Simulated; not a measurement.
# WRu3N, r2SCAN +U with spin-orbit coupling: a self-consistent calculation at fixed positions

Program: an electronic-structure code (development build), plane waves with its own PAW datasets. The cell is a known structure type with other elements put in, then strained and with its atoms displaced. It was generated, and needn't be a real material.

## Input

Lengths are in Å, energies in eV and positions fractional. Keys for the starting density, mixing and convergence are left out.

```yaml
crystal:
  lattice:
    - [3.837985, 0.040062, -0.080491]
    - [0.040062, 3.750551, -0.030863]
    - [-0.080491, -0.030863, 3.855521]
  atoms:
    - { symbol: W, position: [0.99686, 0.978267, 0.981315], spin: 1, spin_axis: [-0.02087, -0.008, 0.99975] }
    - { symbol: Ru, position: [0.011172, 0.492023, 0.493366], spin: 2, spin_axis: [-0.02087, -0.008, 0.99975] }
    - { symbol: Ru, position: [0.550967, 0.038214, 0.479012], spin: 2, spin_axis: [-0.02087, -0.008, 0.99975] }
    - { symbol: Ru, position: [0.464641, 0.505714, 0.941273], spin: 2, spin_axis: [-0.02087, -0.008, 0.99975] }
    - { symbol: "N", position: [0.516926, 0.517463, 0.52093] }
kpoints:
  mp_grid: { grid: [5, 5, 5], shift: [0.0, 0.5, 0.5] }
magnetization:
  noncollinear: true
  spin_orbit: true
scf:
  occupations: { method: fermi_dirac, width: 0.0463 }
hamiltonian:
  pseudopotentials: { kind: paw_fr }
  xc: r2scan
  hubbard:
    projectors: all-electron-ortho-atomic
    sites:
      - { species: Ru, l: d, u_eff: 0.51 }
      - { species: W, l: d, u_eff: 0.72 }
basis:
  ecutwfc: 500
```

## Result

- Free energy: -28403.2101 eV per cell, -5680.6420 eV per atom (its zero depends on the PAW datasets)
- Energy extrapolated to zero smearing: -28403.1986 eV per cell
- Valence electrons: 67
- k-points at the start of the run: 125
- Spin: spinor wavefunctions, with every site's spin moment under 0.01 μB

Electrons near each atom are the smooth valence density's integral over a sphere (radii in Å: W 1.40, Ru 1.40, N 1.02). The spheres may overlap, only waves up to 11 Å⁻¹ are summed, and the values aren't ionic charges.

| Atom | Electrons |
|---|---|
| W 1 | 12.80 |
| Ru 2 | 16.32 |
| Ru 3 | 16.42 |
| Ru 4 | 16.67 |
| N 5 | 6.05 |

Eigenvalues of the Hubbard occupation matrices (spin and orbital together):

- W 1 5d: 0.39 0.39 0.41 0.41 0.49 0.49 0.56 0.56 0.60 0.60
- Ru 2 4d: 0.61 0.61 0.70 0.70 0.74 0.74 0.78 0.78 0.81 0.81
- Ru 3 4d: 0.61 0.61 0.69 0.69 0.74 0.74 0.77 0.77 0.81 0.81
- Ru 4 4d: 0.61 0.61 0.69 0.69 0.72 0.72 0.78 0.78 0.81 0.81

Long-wave Fourier components of the smooth valence density, as its integral over the cell times exp(-iG·r), in electrons:

| h k l | d, Å | Re | Im |
|---|---|---|---|
| 0 0 1 | 3.853 | -6.84 | 3.82 |
| 1 0 0 | 3.835 | -5.24 | 0.88 |
| 0 1 0 | 3.750 | -6.44 | -1.24 |
| 1 0 -1 | 2.776 | -0.07 | -2.18 |
| 1 1 0 | 2.709 | 1.71 | 6.88 |
| 0 1 -1 | 2.708 | 2.01 | 6.99 |
| 0 1 1 | 2.666 | 0.86 | -0.24 |
| 1 0 1 | 2.663 | 1.82 | -6.08 |
| 1 -1 0 | 2.654 | 0.38 | 3.20 |
| 1 1 -1 | 2.260 | 21.6 | -5.81 |
| 1 -1 -1 | 2.204 | 22.0 | -4.69 |
| 1 1 1 | 2.175 | 20.3 | 2.97 |
| 1 -1 1 | 2.168 | 20.5 | 4.05 |
| 0 0 2 | 1.926 | 20.0 | 5.86 |

This state isn't known to be the ground state.
